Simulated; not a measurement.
# NF3, B3LYP: a self-consistent calculation at fixed positions

Program: an electronic-structure code (development build), plane waves with its own PAW datasets. The system is an isolated atom, molecule or cluster in a periodic box.

## Input

Lengths are in Å, energies in eV and positions fractional. Keys for the starting density, mixing and convergence are left out.

```yaml
crystal:
  lattice:
    - [10.04324, 0.0, 0.0]
    - [0.0, 10.081025, 0.0]
    - [0.0, 0.0, 9.062371]
  atoms:
    - { symbol: "N", position: [0.456762832, 0.465869173, 0.558500592], spin: 0.25 }
    - { symbol: F, position: [0.582577642, 0.448689193, 0.562747507], spin: 0.25 }
    - { symbol: F, position: [0.437776488, 0.589825234, 0.542773516], spin: 0.25 }
    - { symbol: F, position: [0.417422358, 0.410174766, 0.437252493], spin: 0.25 }
kpoints:
  mp_grid: { grid: [1, 1, 1], shift: [0, 0, 0] }
magnetization:
  spin_polarized: true
scf:
  occupations: { method: fermi_dirac, width: 0.0283 }
hamiltonian:
  pseudopotentials: { kind: paw }
  xc: b3lyp
basis:
  ecutwfc: 420
total_charge: 1
```

## Result

- Free energy: -2800.7525 eV per cell, -700.1881 eV per atom (its zero depends on the PAW datasets)
- Valence electrons: 25
- k-points at the start of the run: 1
- Spin: collinear
- Total spin moment of the cell: about 1.0 μB

Electrons near each atom are the smooth valence density's integral over a sphere (radii in Å: N 1.02, F 0.96). The spheres may overlap, only waves up to 11 Å⁻¹ are summed, and the values aren't ionic charges. The spin moments are the program's own, from other spheres that don't overlap.

| Atom | Electrons | Spin moment, μB |
|---|---|---|
| N 1 | 6.38 | 0.28 |
| F 2 | 6.86 | 0.12 |
| F 3 | 6.86 | 0.12 |
| F 4 | 6.83 | 0.12 |

Long-wave Fourier components of the smooth valence density, as its integral over the cell times exp(-iG·r), in electrons:

| h k l | d, Å | Re | Im |
|---|---|---|---|
| 0 1 0 | 10.081 | -21.8 | -3.03 |
| 1 0 0 | 10.043 | -21.9 | -3.69 |
| 0 0 1 | 9.062 | -22.6 | 3.28 |
| 1 1 0 | 7.115 | 19.5 | 5.30 |
| 1 -1 0 | 7.115 | 18.7 | 0.40 |
| 0 1 1 | 6.739 | 18.6 | -0.56 |
| 0 1 -1 | 6.739 | 20.9 | 5.71 |
| 1 0 1 | 6.728 | 18.4 | 0.41 |
| 1 0 -1 | 6.728 | 21.3 | 6.41 |
| 1 1 1 | 5.596 | -15.4 | -0.57 |
| 1 1 -1 | 5.596 | -20.0 | -8.84 |
| 1 -1 1 | 5.596 | -16.7 | 1.00 |
| 1 -1 -1 | 5.596 | -17.2 | -2.13 |
| 0 2 0 | 5.040 | 13.7 | 5.30 |

This state isn't known to be the ground state.
